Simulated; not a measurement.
# AsBO4, r2SCAN: a self-consistent calculation at fixed positions

Program: an electronic-structure code (development build), plane waves with its own PAW datasets. The cell is a known structure type with other elements put in, at an estimated volume, with no exact symmetry. It was generated, and needn't be a real material.

## Input

Lengths are in Å, energies in eV and positions fractional. Keys for the starting density, mixing and convergence are left out.

```yaml
crystal:
  lattice:
    - [0.04953787, 4.4718631, -0.06936737]
    - [4.35039944, 0.04953787, 0.00126775]
    - [2.1990014, 2.31357417, -3.32335973]
  atoms:
    - { symbol: As, position: [0.032699, 0.979192, 0.996688] }
    - { symbol: B, position: [0.756305, 0.263812, 0.529363] }
    - { symbol: O, position: [0.380405, 0.312659, 0.725113] }
    - { symbol: O, position: [0.686873, 0.06923, 0.325548] }
    - { symbol: O, position: [0.909842, 0.004359, 0.680459] }
    - { symbol: O, position: [0.022258, 0.592442, 0.288421] }
kpoints:
  mp_grid: { grid: [5, 5, 6], shift: [0.5, 0.5, 0.5] }
magnetization:
  spin_polarized: false
scf:
  occupations: { method: fermi_dirac }
  lower_state_search: "off"
hamiltonian:
  pseudopotentials: { kind: paw }
  xc: r2scan
basis:
  ecutwfc: 500
```

## Result

- Free energy: -7293.8212 eV per cell, -1215.6369 eV per atom (its zero depends on the PAW datasets)
- Energy extrapolated to zero smearing: -7293.8212 eV per cell
- Valence electrons: 42
- k-points at the start of the run: 75
- Spin: not polarised

Electrons near each atom are the smooth valence density's integral over a sphere (radii in Å: As 1.40, B 1.15, O 0.95). The spheres may overlap, only waves up to 11 Å⁻¹ are summed, and the values aren't ionic charges.

| Atom | Electrons |
|---|---|
| As 1 | 17.61 |
| B 2 | 5.09 |
| O 3 | 6.08 |
| O 4 | 5.86 |
| O 5 | 5.96 |
| O 6 | 6.21 |

Long-wave Fourier components of the smooth valence density, as its integral over the cell times exp(-iG·r), in electrons:

| h k l | d, Å | Re | Im |
|---|---|---|---|
| 1 0 1 | 3.752 | 13.3 | -8.85 |
| 1 0 0 | 3.643 | 14.2 | 2.44 |
| 0 1 0 | 3.630 | 14.0 | -4.13 |
| 0 1 1 | 3.626 | 13.5 | 6.64 |
| 0 0 1 | 3.288 | 2.98 | 0.54 |
| 1 1 1 | 3.153 | 8.91 | 0.51 |
| 1 -1 0 | 3.083 | 8.70 | -1.45 |
| 1 1 2 | 2.300 | 8.73 | -12.6 |
| 1 -1 1 | 2.275 | 8.76 | 7.62 |
| 1 1 0 | 2.252 | 7.75 | 10.4 |
| 2 0 1 | 2.235 | -1.92 | -3.30 |
| 1 -1 -1 | 2.224 | 7.98 | -15.2 |
| 0 2 1 | 2.175 | -1.89 | 0.98 |
| 1 0 2 | 1.993 | 4.24 | -1.97 |

This state isn't known to be the ground state.
